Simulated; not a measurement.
# LiO2, r2SCAN: a self-consistent calculation at fixed positions

Program: an electronic-structure code (development build), plane waves with its own PAW datasets. The cell matches entry 1537984 of the Crystallography Open Database, at 1.003 times its volume per atom.

## Input

Lengths are in Å, energies in eV and positions fractional. Keys for the starting density, mixing and convergence are left out.

```yaml
crystal:
  lattice:
    - [0.0, 2.34660487, 2.34660487]
    - [2.34660487, 0.0, 2.34660487]
    - [2.34660487, 2.34660487, 0.0]
  atoms:
    - { symbol: Li, position: [0.0, 0.0, 0.0] }
    - { symbol: O, position: [0.25, 0.25, 0.25] }
    - { symbol: O, position: [0.75, 0.75, 0.75] }
kpoints:
  mp_grid: { grid: [7, 7, 7], shift: [0.0, 0.0, 0.0] }
magnetization:
  spin_polarized: false
scf:
  occupations: { method: fermi_dirac, width: 0.0406 }
  lower_state_search: "off"
hamiltonian:
  pseudopotentials: { kind: paw }
  xc: r2scan
basis:
  ecutwfc: 500
```

## Result

- Free energy: -1336.6083 eV per cell, -445.5361 eV per atom (its zero depends on the PAW datasets)
- Energy extrapolated to zero smearing: -1336.6025 eV per cell
- Valence electrons: 15
- k-points at the start of the run: 20
- Spin: not polarised

Electrons near each atom are the smooth valence density's integral over a sphere (radii in Å: Li 1.40, O 0.95). The spheres may overlap, only waves up to 11 Å⁻¹ are summed, and the values aren't ionic charges.

| Atom | Electrons |
|---|---|
| Li 1 | 3.99 |
| O 2 | 5.28 |
| O 3 | 5.28 |

Long-wave Fourier components of the smooth valence density, as the integral over the cell of the density times exp(-iG·r), in electrons:

| h k l | d, Å | Re | Im |
|---|---|---|---|
| 0 0 1 | 2.710 | 1.77 | 0.00 |
| 0 1 0 | 2.710 | 1.77 | 0.00 |
| 1 0 0 | 2.710 | 1.77 | 0.00 |
| 1 1 1 | 2.710 | 1.77 | 0.00 |
| 0 1 1 | 2.347 | -5.35 | 0.00 |
| 1 0 1 | 2.347 | -5.35 | 0.00 |
| 1 1 0 | 2.347 | -5.35 | 0.00 |
| 0 1 -1 | 1.659 | 5.60 | 0.00 |
| 1 0 -1 | 1.659 | 5.60 | 0.00 |
| 1 1 2 | 1.659 | 5.60 | 0.00 |
| 1 2 1 | 1.659 | 5.60 | 0.00 |
| 1 -1 0 | 1.659 | 5.60 | 0.00 |
| 2 1 1 | 1.659 | 5.60 | 0.00 |
| 0 1 2 | 1.415 | 1.15 | 0.00 |

This state isn't known to be the ground state.
